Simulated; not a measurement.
# SbNaF6, r2SCAN: a self-consistent calculation at fixed positions

Program: an electronic-structure code (development build), plane waves with its own PAW datasets. The cell is a slab in vacuum. It was generated, and needn't be a real material.

## Input

Lengths are in Å, energies in eV and positions fractional. Keys for the starting density, mixing and convergence are left out.

```yaml
crystal:
  lattice:
    - [5.611523, 0.0, 0.0]
    - [2.687494, 5.10279, 0.0]
    - [0.0, 0.0, 20.82605435]
  atoms:
    - { symbol: Sb, position: [0.009709, 0.035404, 0.4081426] }
    - { symbol: Na, position: [0.67559, 0.695082, 0.51778893] }
    - { symbol: F, position: [0.52221, 0.513292, 0.5918574] }
    - { symbol: F, position: [0.884393, 0.331274, 0.4559483] }
    - { symbol: F, position: [0.873208, 0.888178, 0.45518025] }
    - { symbol: F, position: [0.488664, 0.058087, 0.58541395] }
    - { symbol: F, position: [0.362269, 0.882975, 0.45786377] }
    - { symbol: F, position: [0.049219, 0.536563, 0.58652524] }
kpoints:
  mp_grid: { grid: [4, 4, 1], shift: [0.0, 0.0, 0.0] }
magnetization:
  spin_polarized: false
scf:
  occupations: { method: fermi_dirac, width: 0.0226 }
  lower_state_search: "off"
hamiltonian:
  pseudopotentials: { kind: paw }
  xc: r2scan
efield:
  axis: 3
  dipole_correction: true
  amplitude: -0.201
basis:
  ecutwfc: 500
```

## Result

- Free energy: -12838.5529 eV per cell, -1604.8191 eV per atom (its zero depends on the PAW datasets)
- Energy extrapolated to zero smearing: -12838.5398 eV per cell
- Valence electrons: 66
- k-points at the start of the run: 10
- Spin: not polarised

Electrons near each atom are the smooth valence density's integral over a sphere (radii in Å: Sb 1.40, Na 1.40, F 0.96). The spheres may overlap, only waves up to 11 Å⁻¹ are summed, and the values aren't ionic charges.

| Atom | Electrons |
|---|---|
| Sb 1 | 14.13 |
| Na 2 | 8.51 |
| F 3 | 6.41 |
| F 4 | 6.80 |
| F 5 | 6.89 |
| F 6 | 6.41 |
| F 7 | 6.71 |
| F 8 | 6.41 |

Long-wave Fourier components of the smooth valence density, as its integral over the cell times exp(-iG·r), in electrons:

| h k l | d, Å | Re | Im |
|---|---|---|---|
| 0 0 1 | 20.826 | -59.1 | -1.34 |
| 0 0 2 | 10.413 | 40.9 | 2.79 |
| 0 0 3 | 6.942 | -17.6 | -4.61 |
| 0 0 4 | 5.207 | -3.68 | 7.06 |
| 0 1 0 | 5.103 | 8.79 | 7.31 |
| 1 0 0 | 4.965 | 6.59 | 8.57 |
| 0 1 1 | 4.956 | -8.97 | -19.6 |
| 0 1 -1 | 4.956 | -6.37 | 4.38 |
| 1 1 0 | 4.869 | 2.42 | -11.5 |
| 1 0 1 | 4.830 | -4.67 | -20.4 |
| 1 0 -1 | 4.830 | -6.21 | 3.11 |
| 1 1 1 | 4.741 | -5.83 | 1.41 |
| 1 1 -1 | 4.741 | 3.56 | 20.9 |
| 0 1 2 | 4.582 | 6.90 | 28.2 |

This state isn't known to be the ground state.
